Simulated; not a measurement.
# KS2Cr, HSE06: a self-consistent calculation at fixed positions

Program: an electronic-structure code (development build), plane waves with its own PAW datasets. The cell is a known structure type with other elements put in, at an estimated volume. It was generated, and needn't be a real material.

## Input

Lengths are in Å, energies in eV and positions fractional. Keys for the starting density, mixing and convergence are left out.

```yaml
crystal:
  lattice:
    - [3.549739, 0.0, 0.0]
    - [-1.774869, 3.074171, 0.0]
    - [-1.774869, 1.024724, 8.256935]
  atoms:
    - { symbol: K, position: [0.5, 0.5, 0.5] }
    - { symbol: S, position: [0.264, 0.736, 0.792] }
    - { symbol: S, position: [0.736, 0.264, 0.208] }
    - { symbol: Cr, position: [0.0, 0.0, 0.0], spin: 3.0 }
kpoints:
  mp_grid: { grid: [4, 4, 1], shift: [0, 0, 0] }
magnetization:
  spin_polarized: true
scf:
  occupations: { method: fermi_dirac, width: 0.0873 }
hamiltonian:
  pseudopotentials: { kind: paw }
  xc: hse06
basis:
  ecutwfc: 420
```

## Result

The hybrid ran on the mesh above. Its free energy and density were then corrected to a 6×6×2 mesh, by adding the change that a PBE run showed between the two meshes.

- Free energy: -6723.6275 eV per cell, -1680.9069 eV per atom (its zero depends on the PAW datasets)
- Valence electrons: 35
- k-points at the start of the run: 7
- Spin: collinear
- Total spin moment of the cell: about 3.0 μB

Electrons near each atom are the smooth valence density's integral over a sphere (radii in Å: K 1.40, S 1.32, Cr 1.40). The spheres may overlap, only waves up to 11 Å⁻¹ are summed, and the values aren't ionic charges. The spin moments are the program's own, from other spheres that don't overlap.

| Atom | Electrons | Spin moment, μB |
|---|---|---|
| K 1 | 7.86 | -0.01 |
| S 2 | 5.26 | -0.20 |
| S 3 | 5.26 | -0.20 |
| Cr 4 | 12.69 | 3.23 |

Long-wave Fourier components of the smooth valence density, as its integral over the cell times exp(-iG·r), in electrons:

| h k l | d, Å | Re | Im |
|---|---|---|---|
| 0 0 1 | 8.257 | 7.87 | 0.00 |
| 0 0 2 | 4.128 | 10.1 | 0.00 |
| 0 1 0 | 3.051 | 3.74 | 0.00 |
| 1 0 0 | 3.051 | 3.74 | 0.00 |
| 1 -1 -1 | 3.051 | 3.74 | 0.00 |
| 0 1 1 | 2.984 | 9.12 | 0.00 |
| 1 0 -1 | 2.984 | 9.12 | 0.00 |
| 1 -1 0 | 2.984 | 9.11 | 0.00 |
| 0 1 -1 | 2.754 | 17.6 | 0.00 |
| 1 0 1 | 2.754 | 17.6 | 0.00 |
| 1 -1 -2 | 2.754 | 17.6 | 0.00 |
| 0 0 3 | 2.752 | 0.98 | 0.00 |
| 0 1 2 | 2.612 | 2.35 | 0.00 |
| 1 0 -2 | 2.612 | 2.35 | 0.00 |

This state isn't known to be the ground state. A hybrid can settle in a wrong state on a partly filled d or f shell, so these values are doubtful.
